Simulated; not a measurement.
# Ni2Yb2Ge2, PBE: a self-consistent calculation at fixed positions

Program: an electronic-structure code (development build), plane waves with its own PAW datasets. The cell is a known structure type with other elements put in, then strained and with its atoms displaced. It was generated, and needn't be a real material.

## Input

Lengths are in Å, energies in eV and positions fractional. Keys for the starting density, mixing and convergence are left out.

```yaml
crystal:
  lattice:
    - [0.005181, 3.994377, 0.000678]
    - [5.422768, -1.99015, 0.000275]
    - [-1.234017, 1.994661, -5.44922]
  atoms:
    - { symbol: Ni, position: [0.182378, 0.792866, 0.409068] }
    - { symbol: Ni, position: [0.811688, 0.198183, 0.583932] }
    - { symbol: Yb, position: [0.439511, 0.648847, 0.778001] }
    - { symbol: Yb, position: [0.561348, 0.339096, 0.216642] }
    - { symbol: Ge, position: [0.164372, 0.112167, 0.802762] }
    - { symbol: Ge, position: [0.839465, 0.895067, 0.20196] }
kpoints:
  mp_grid: { grid: [5, 4, 4], shift: [0.5, 0.0, 0.0] }
magnetization:
  spin_polarized: true
scf:
  occupations: { method: fermi_dirac }
hamiltonian:
  pseudopotentials: { kind: paw }
  xc: pbe
basis:
  ecutwfc: 420
```

## Result

- Free energy: -47862.4550 eV per cell, -7977.0758 eV per atom (its zero depends on the PAW datasets)
- Energy extrapolated to zero smearing: -47862.2981 eV per cell
- Valence electrons: 112
- k-points at the start of the run: 42
- Spin: collinear, with every site's spin moment under 0.01 μB

Electrons near each atom are the smooth valence density's integral over a sphere (radii in Å: Ni 1.38, Yb 1.40, Ge 1.40). The spheres may overlap, only waves up to 11 Å⁻¹ are summed, and the values aren't ionic charges.

| Atom | Electrons |
|---|---|
| Ni 1 | 17.54 |
| Ni 2 | 17.57 |
| Yb 3 | 22.04 |
| Yb 4 | 22.04 |
| Ge 5 | 13.07 |
| Ge 6 | 13.08 |

Long-wave Fourier components of the smooth valence density, as the integral over the cell of the density times exp(-iG·r), in electrons:

| h k l | d, Å | Re | Im |
|---|---|---|---|
| 0 0 1 | 5.449 | -12.4 | -0.60 |
| 0 1 0 | 5.291 | 5.14 | -1.06 |
| 0 1 -1 | 4.302 | -4.19 | 0.49 |
| 1 0 0 | 3.626 | -10.7 | 0.17 |
| 1 -1 1 | 3.620 | -11.0 | 0.86 |
| 1 0 1 | 3.455 | 3.26 | -1.43 |
| 1 -1 0 | 3.451 | 5.07 | 0.12 |
| 0 1 1 | 3.435 | -7.71 | -2.08 |
| 0 0 2 | 2.725 | -31.6 | -0.01 |
| 1 0 -1 | 2.715 | -24.9 | 0.28 |
| 1 -1 2 | 2.711 | -21.8 | 0.52 |
| 1 1 0 | 2.676 | 48.4 | 2.17 |
| 0 1 -2 | 2.675 | 32.5 | -0.43 |
| 1 -2 1 | 2.670 | 50.7 | -1.99 |

This state isn't known to be the ground state.
